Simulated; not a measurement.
# Ir4As12, a composed functional: a self-consistent calculation at fixed positions

Program: an electronic-structure code (development build), plane waves with its own PAW datasets. The cell matches entry 9016517 of the Crystallography Open Database, at 1.031 times its volume per atom.

## Input

Lengths are in Å, energies in eV and positions fractional. Keys for the starting density, mixing and convergence are left out.

```yaml
crystal:
  lattice:
    - [-4.276489, 4.276489, 4.276489]
    - [4.276489, -4.276489, 4.276489]
    - [4.276489, 4.276489, -4.276489]
  atoms:
    - { symbol: Ir, position: [0.5, 0.5, 0.5] }
    - { symbol: Ir, position: [0.0, 0.0, 0.5] }
    - { symbol: Ir, position: [0.5, 0.0, 0.0] }
    - { symbol: Ir, position: [0.0, 0.5, 0.0] }
    - { symbol: As, position: [0.4931, 0.1454, 0.3477] }
    - { symbol: As, position: [0.7977, 0.1454, 0.6523] }
    - { symbol: As, position: [0.5069, 0.8546, 0.6523] }
    - { symbol: As, position: [0.2023, 0.8546, 0.3477] }
    - { symbol: As, position: [0.3477, 0.4931, 0.1454] }
    - { symbol: As, position: [0.6523, 0.7977, 0.1454] }
    - { symbol: As, position: [0.6523, 0.5069, 0.8546] }
    - { symbol: As, position: [0.3477, 0.2023, 0.8546] }
    - { symbol: As, position: [0.1454, 0.3477, 0.4931] }
    - { symbol: As, position: [0.1454, 0.6523, 0.7977] }
    - { symbol: As, position: [0.8546, 0.6523, 0.5069] }
    - { symbol: As, position: [0.8546, 0.3477, 0.2023] }
kpoints:
  mp_grid: { grid: [3, 3, 3], shift: [0.5, 0.5, 0.5] }
magnetization:
  spin_polarized: false
scf:
  occupations: { method: gaussian, width: 0.2999 }
  lower_state_search: "off"
hamiltonian:
  pseudopotentials: { kind: paw }
  xc:
    exchange: { pbe: { weight: 1.0, kappa: 0.987, mu: 0.1132 } }
    correlation: pbe
basis:
  ecutwfc: 420
```

## Result

- Free energy: -104704.4519 eV per cell, -6544.0282 eV per atom (its zero depends on the PAW datasets)
- Energy extrapolated to zero smearing: -104704.4505 eV per cell
- Valence electrons: 248
- k-points at the start of the run: 4
- Spin: not polarised

Electrons near each atom are the smooth valence density's integral over a sphere (radii in Å: Ir 1.40, As 1.40). The spheres may overlap, only waves up to 11 Å⁻¹ are summed, and the values aren't ionic charges.

| Atom | Electrons |
|---|---|
| Ir 1 | 16.25 |
| Ir 2 | 16.25 |
| Ir 3 | 16.25 |
| Ir 4 | 16.25 |
| As 5 | 14.22 |
| As 6 | 14.22 |
| As 7 | 14.22 |
| As 8 | 14.22 |
| As 9 | 14.22 |
| As 10 | 14.22 |
| As 11 | 14.22 |
| As 12 | 14.22 |
| As 13 | 14.22 |
| As 14 | 14.22 |
| As 15 | 14.22 |
| As 16 | 14.22 |

Long-wave Fourier components of the smooth valence density, as its integral over the cell times exp(-iG·r), in electrons:

| h k l | d, Å | Re | Im |
|---|---|---|---|
| 0 0 1 | 6.048 | -16.9 | 0.00 |
| 0 1 0 | 6.048 | -16.9 | 0.00 |
| 0 1 -1 | 6.048 | -16.9 | 0.00 |
| 1 0 0 | 6.048 | -16.9 | 0.00 |
| 1 0 -1 | 6.048 | -16.9 | 0.00 |
| 1 -1 0 | 6.048 | -16.9 | 0.00 |
| 1 1 -1 | 4.277 | -32.0 | 0.00 |
| 1 -1 1 | 4.277 | -32.0 | 0.00 |
| 1 -1 -1 | 4.277 | -32.0 | 0.00 |
| 0 1 1 | 3.492 | -18.0 | 0.00 |
| 0 1 -2 | 3.492 | -18.0 | 0.00 |
| 0 2 -1 | 3.492 | -18.0 | 0.00 |
| 1 0 1 | 3.492 | -18.0 | 0.00 |
| 1 0 -2 | 3.492 | -18.0 | 0.00 |

This state isn't known to be the ground state.
